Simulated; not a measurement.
# Fe2O4, PBE +U: a self-consistent calculation at fixed positions

Program: an electronic-structure code (development build), plane waves with its own PAW datasets. The cell is a known structure type with other elements put in, at an estimated volume. It was generated, and needn't be a real material.

## Input

Lengths are in Å, energies in eV and positions fractional. Keys for the starting density, mixing and convergence are left out.

```yaml
crystal:
  lattice:
    - [4.45162916, 0.0, 0.0]
    - [0.0, 4.45162916, 0.0]
    - [0.0, 0.0, 2.92628589]
  atoms:
    - { symbol: Fe, position: [0.0, 0.0, 0.0], spin: 4.0 }
    - { symbol: Fe, position: [0.5, 0.5, 0.5], spin: -4.0 }
    - { symbol: O, position: [0.304, 0.304, 0.0] }
    - { symbol: O, position: [0.696, 0.696, 0.0] }
    - { symbol: O, position: [0.804, 0.196, 0.5] }
    - { symbol: O, position: [0.196, 0.804, 0.5] }
kpoints:
  mp_grid: { grid: [4, 4, 6], shift: [0.0, 0.0, 0.0] }
magnetization:
  spin_polarized: true
scf:
  occupations: { method: gaussian, width: 0.0111 }
hamiltonian:
  pseudopotentials: { kind: paw }
  xc: pbe
  hubbard:
    projectors: all-electron-ortho-atomic
    sites: [{ species: Fe, l: d, u_eff: 3.29 }]
basis:
  ecutwfc: 420
```

## Result

- Free energy: -11223.1507 eV per cell, -1870.5251 eV per atom (its zero depends on the PAW datasets)
- Energy extrapolated to zero smearing: -11223.1507 eV per cell
- Valence electrons: 56
- k-points at the start of the run: 28
- Spin: collinear
- Total spin moment of the cell: about 0.0 μB

Electrons near each atom are the smooth valence density's integral over a sphere (radii in Å: Fe 1.40, O 0.95). The spheres may overlap, only waves up to 11 Å⁻¹ are summed, and the values aren't ionic charges. The spin moments are the program's own, from other spheres that don't overlap.

| Atom | Electrons | Spin moment, μB |
|---|---|---|
| Fe 1 | 16.69 | 1.83 |
| Fe 2 | 16.69 | -1.83 |
| O 3 | 5.65 | 0.00 |
| O 4 | 5.65 | 0.00 |
| O 5 | 5.65 | 0.00 |
| O 6 | 5.65 | 0.00 |

Long-wave Fourier components of the smooth valence density, as its integral over the cell times exp(-iG·r), in electrons:

| h k l | d, Å | Re | Im |
|---|---|---|---|
| 1 1 0 | 3.148 | 24.9 | 0.00 |
| 1 -1 0 | 3.148 | 24.9 | 0.00 |
| 0 1 1 | 2.445 | 14.6 | 0.00 |
| 0 1 -1 | 2.445 | 14.6 | 0.00 |
| 1 0 1 | 2.445 | 14.6 | 0.00 |
| 1 0 -1 | 2.445 | 14.6 | 0.00 |
| 0 2 0 | 2.226 | 7.81 | 0.00 |
| 2 0 0 | 2.226 | 7.81 | 0.00 |
| 1 1 1 | 2.143 | -11.6 | 0.00 |
| 1 1 -1 | 2.143 | -11.6 | 0.00 |
| 1 -1 1 | 2.143 | 11.6 | 0.00 |
| 1 -1 -1 | 2.143 | 11.6 | 0.00 |
| 1 2 0 | 1.991 | 7.21 | 0.00 |
| 1 -2 0 | 1.991 | -7.21 | 0.00 |

This state isn't known to be the ground state.
